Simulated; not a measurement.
# TmBi2Ni2, PBE: a self-consistent calculation at fixed positions

Program: an electronic-structure code (development build), plane waves with its own PAW datasets. The cell is a known structure type with other elements put in, at an estimated volume. It was generated, and needn't be a real material.

## Input

Lengths are in Å, energies in eV and positions fractional. Keys for the starting density, mixing and convergence are left out.

```yaml
crystal:
  lattice:
    - [2.27377999, 3.93830017, 0.0]
    - [-2.27377999, 3.93830017, 0.0]
    - [0.0, 0.0, 7.35694773]
  atoms:
    - { symbol: Tm, position: [0.0, 0.0, 0.0] }
    - { symbol: Bi, position: [0.6667, 0.6666, 0.24119] }
    - { symbol: Bi, position: [0.3333, 0.3334, 0.75881] }
    - { symbol: Ni, position: [0.6667, 0.6666, 0.6308] }
    - { symbol: Ni, position: [0.3333, 0.3334, 0.3692] }
kpoints:
  mp_grid: { grid: [5, 5, 3], shift: [0.0, 0.0, 0.0] }
magnetization:
  spin_polarized: true
scf:
  occupations: { method: fermi_dirac, width: 0.1498 }
hamiltonian:
  pseudopotentials: { kind: paw }
  xc: pbe
basis:
  ecutwfc: 420
```

## Result

- Free energy: -49384.2891 eV per cell, -9876.8578 eV per atom (its zero depends on the PAW datasets)
- Energy extrapolated to zero smearing: -49383.9115 eV per cell
- Valence electrons: 89
- k-points at the start of the run: 24
- Spin: collinear
- Total spin moment of the cell: about 1.3 μB

Electrons near each atom are the smooth valence density's integral over a sphere (radii in Å: Tm 1.40, Bi 1.40, Ni 1.38). The spheres may overlap, only waves up to 11 Å⁻¹ are summed, and the values aren't ionic charges. The spin moments are the program's own, from other spheres that don't overlap.

| Atom | Electrons | Spin moment, μB |
|---|---|---|
| Tm 1 | 20.79 | 1.29 |
| Bi 2 | 12.94 | 0.00 |
| Bi 3 | 12.94 | 0.00 |
| Ni 4 | 17.19 | -0.01 |
| Ni 5 | 17.19 | -0.01 |

Long-wave Fourier components of the smooth valence density, as its integral over the cell times exp(-iG·r), in electrons:

| h k l | d, Å | Re | Im |
|---|---|---|---|
| 0 0 1 | 7.357 | -0.66 | 0.00 |
| 0 1 0 | 3.938 | -7.29 | 0.00 |
| 1 0 0 | 3.938 | -7.26 | 0.00 |
| 1 1 0 | 3.938 | -7.26 | 0.00 |
| 0 0 2 | 3.679 | -3.72 | 0.00 |
| 0 1 1 | 3.472 | 23.6 | 0.00 |
| 0 1 -1 | 3.472 | 28.9 | 0.00 |
| 1 0 1 | 3.472 | 23.6 | 0.00 |
| 1 0 -1 | 3.472 | 28.9 | 0.00 |
| 1 1 1 | 3.472 | 28.9 | 0.00 |
| 1 1 -1 | 3.472 | 23.6 | 0.00 |
| 0 1 2 | 2.688 | 46.1 | 0.00 |
| 0 1 -2 | 2.688 | -0.88 | 0.00 |
| 1 0 2 | 2.688 | 46.1 | 0.00 |

This state isn't known to be the ground state. An open f shell has many self-consistent states, and a run often ends in a higher one.
